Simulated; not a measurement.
# Ba2Mn2F4Cl, PBE: a self-consistent calculation at fixed positions

Program: an electronic-structure code (development build), plane waves with its own PAW datasets. The cell is a crystal's, with a point defect. It was generated, and needn't be a real material.

## Input

Lengths are in Å, energies in eV and positions fractional. Keys for the starting density, mixing and convergence are left out.

```yaml
crystal:
  lattice:
    - [4.299763, -0.013713, 0.003063]
    - [-0.013713, 4.254511, 0.00322]
    - [0.006965, 0.007323, 9.806297]
  atoms:
    - { symbol: Ba, position: [0.254576, 0.280121, 0.327408] }
    - { symbol: Ba, position: [0.777699, 0.784354, 0.668012] }
    - { symbol: Mn, position: [0.359131, 0.783952, 0.991561] }
    - { symbol: Mn, position: [0.812157, 0.241526, 0.9984] }
    - { symbol: F, position: [0.715367, 0.735872, 0.1475] }
    - { symbol: F, position: [0.244549, 0.201045, 0.880624] }
    - { symbol: F, position: [0.222352, 0.802108, 0.503698] }
    - { symbol: F, position: [0.757162, 0.264617, 0.470717] }
    - { symbol: Cl, position: [0.331567, 0.130237, 0.645949] }
kpoints:
  mp_grid: { grid: [4, 4, 2], shift: [0.5, 0.0, 0.5] }
magnetization:
  spin_polarized: false
scf:
  occupations: { method: fermi_dirac }
  lower_state_search: "off"
hamiltonian:
  pseudopotentials: { kind: paw }
  xc: pbe
basis:
  ecutwfc: 420
```

## Result

- Free energy: -24008.6116 eV per cell, -2667.6235 eV per atom (its zero depends on the PAW datasets)
- Energy extrapolated to zero smearing: -24008.3458 eV per cell
- Valence electrons: 85
- k-points at the start of the run: 16
- Spin: not polarised

Electrons near each atom are the smooth valence density's integral over a sphere (radii in Å: Ba 1.40, Mn 1.40, F 0.96, Cl 1.28). The spheres may overlap, only waves up to 11 Å⁻¹ are summed, and the values aren't ionic charges.

| Atom | Electrons |
|---|---|
| Ba 1 | 7.34 |
| Ba 2 | 7.53 |
| Mn 3 | 13.99 |
| Mn 4 | 13.89 |
| F 5 | 6.61 |
| F 6 | 6.62 |
| F 7 | 6.74 |
| F 8 | 6.70 |
| Cl 9 | 6.53 |

Long-wave Fourier components of the smooth valence density, as its integral over the cell times exp(-iG·r), in electrons:

| h k l | d, Å | Re | Im |
|---|---|---|---|
| 0 0 1 | 9.806 | 11.7 | 4.20 |
| 0 0 2 | 4.903 | 28.6 | -1.82 |
| 1 0 0 | 4.300 | -4.58 | -2.58 |
| 0 1 0 | 4.254 | 9.64 | -4.01 |
| 1 0 1 | 3.940 | 0.94 | 3.18 |
| 1 0 -1 | 3.936 | -8.82 | 3.63 |
| 0 1 1 | 3.905 | 1.79 | 7.70 |
| 0 1 -1 | 3.901 | -0.30 | -4.93 |
| 0 0 3 | 3.269 | 13.7 | 3.53 |
| 1 0 2 | 3.235 | 11.5 | 2.47 |
| 1 0 -2 | 3.231 | -13.2 | -1.31 |
| 0 1 2 | 3.216 | 19.5 | -3.02 |
| 0 1 -2 | 3.211 | -12.0 | 0.59 |
| 1 -1 0 | 3.034 | -10.3 | 2.75 |

This state isn't known to be the ground state.
